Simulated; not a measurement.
# Ir4Se8, r2SCAN: a self-consistent calculation at fixed positions

Program: an electronic-structure code (development build), plane waves with its own PAW datasets. The cell is a known structure type with other elements put in, at an estimated volume. It was generated, and needn't be a real material.

## Input

Lengths are in Å, energies in eV and positions fractional. Keys for the starting density, mixing and convergence are left out.

```yaml
crystal:
  lattice:
    - [5.8536924, 0.0, 0.0]
    - [0.0, 5.8536924, 0.0]
    - [0.0, 0.0, 5.8536924]
  atoms:
    - { symbol: Ir, position: [0.0, 0.0, 0.0] }
    - { symbol: Ir, position: [0.5, 0.0, 0.5] }
    - { symbol: Ir, position: [0.5, 0.5, 0.0] }
    - { symbol: Ir, position: [0.0, 0.5, 0.5] }
    - { symbol: Se, position: [0.384, 0.384, 0.384] }
    - { symbol: Se, position: [0.116, 0.616, 0.884] }
    - { symbol: Se, position: [0.884, 0.116, 0.616] }
    - { symbol: Se, position: [0.616, 0.884, 0.116] }
    - { symbol: Se, position: [0.616, 0.616, 0.616] }
    - { symbol: Se, position: [0.884, 0.384, 0.116] }
    - { symbol: Se, position: [0.116, 0.884, 0.384] }
    - { symbol: Se, position: [0.384, 0.116, 0.884] }
kpoints:
  mp_grid: { grid: [3, 3, 3], shift: [0.5, 0.5, 0.5] }
magnetization:
  spin_polarized: false
scf:
  occupations: { method: fermi_dirac }
  lower_state_search: "off"
hamiltonian:
  pseudopotentials: { kind: paw }
  xc: r2scan
basis:
  ecutwfc: 500
```

## Result

- Free energy: -91621.4525 eV per cell, -7635.1210 eV per atom (its zero depends on the PAW datasets)
- Energy extrapolated to zero smearing: -91621.3139 eV per cell
- Valence electrons: 196
- k-points at the start of the run: 4
- Spin: not polarised

Electrons near each atom are the smooth valence density's integral over a sphere (radii in Å: Ir 1.40, Se 1.40). The spheres may overlap, only waves up to 11 Å⁻¹ are summed, and the values aren't ionic charges.

| Atom | Electrons |
|---|---|
| Ir 1 | 16.35 |
| Ir 2 | 16.35 |
| Ir 3 | 16.35 |
| Ir 4 | 16.35 |
| Se 5 | 15.44 |
| Se 6 | 15.44 |
| Se 7 | 15.44 |
| Se 8 | 15.44 |
| Se 9 | 15.44 |
| Se 10 | 15.44 |
| Se 11 | 15.44 |
| Se 12 | 15.44 |

Long-wave Fourier components of the smooth valence density, as its integral over the cell times exp(-iG·r), in electrons:

| h k l | d, Å | Re | Im |
|---|---|---|---|
| 1 1 1 | 3.380 | 5.88 | 0.00 |
| 1 1 -1 | 3.380 | 5.88 | 0.00 |
| 1 -1 1 | 3.380 | 5.88 | 0.00 |
| 1 -1 -1 | 3.380 | 5.88 | 0.00 |
| 0 0 2 | 2.927 | 48.6 | 0.00 |
| 0 2 0 | 2.927 | 48.6 | 0.00 |
| 2 0 0 | 2.927 | 48.6 | 0.00 |
| 0 2 1 | 2.618 | 52.2 | 0.00 |
| 0 2 -1 | 2.618 | -52.2 | 0.00 |
| 1 0 2 | 2.618 | 52.2 | 0.00 |
| 1 0 -2 | 2.618 | -52.2 | 0.00 |
| 2 1 0 | 2.618 | 52.2 | 0.00 |
| 2 -1 0 | 2.618 | -52.2 | 0.00 |
| 1 1 2 | 2.390 | -36.3 | 0.00 |

This state isn't known to be the ground state.
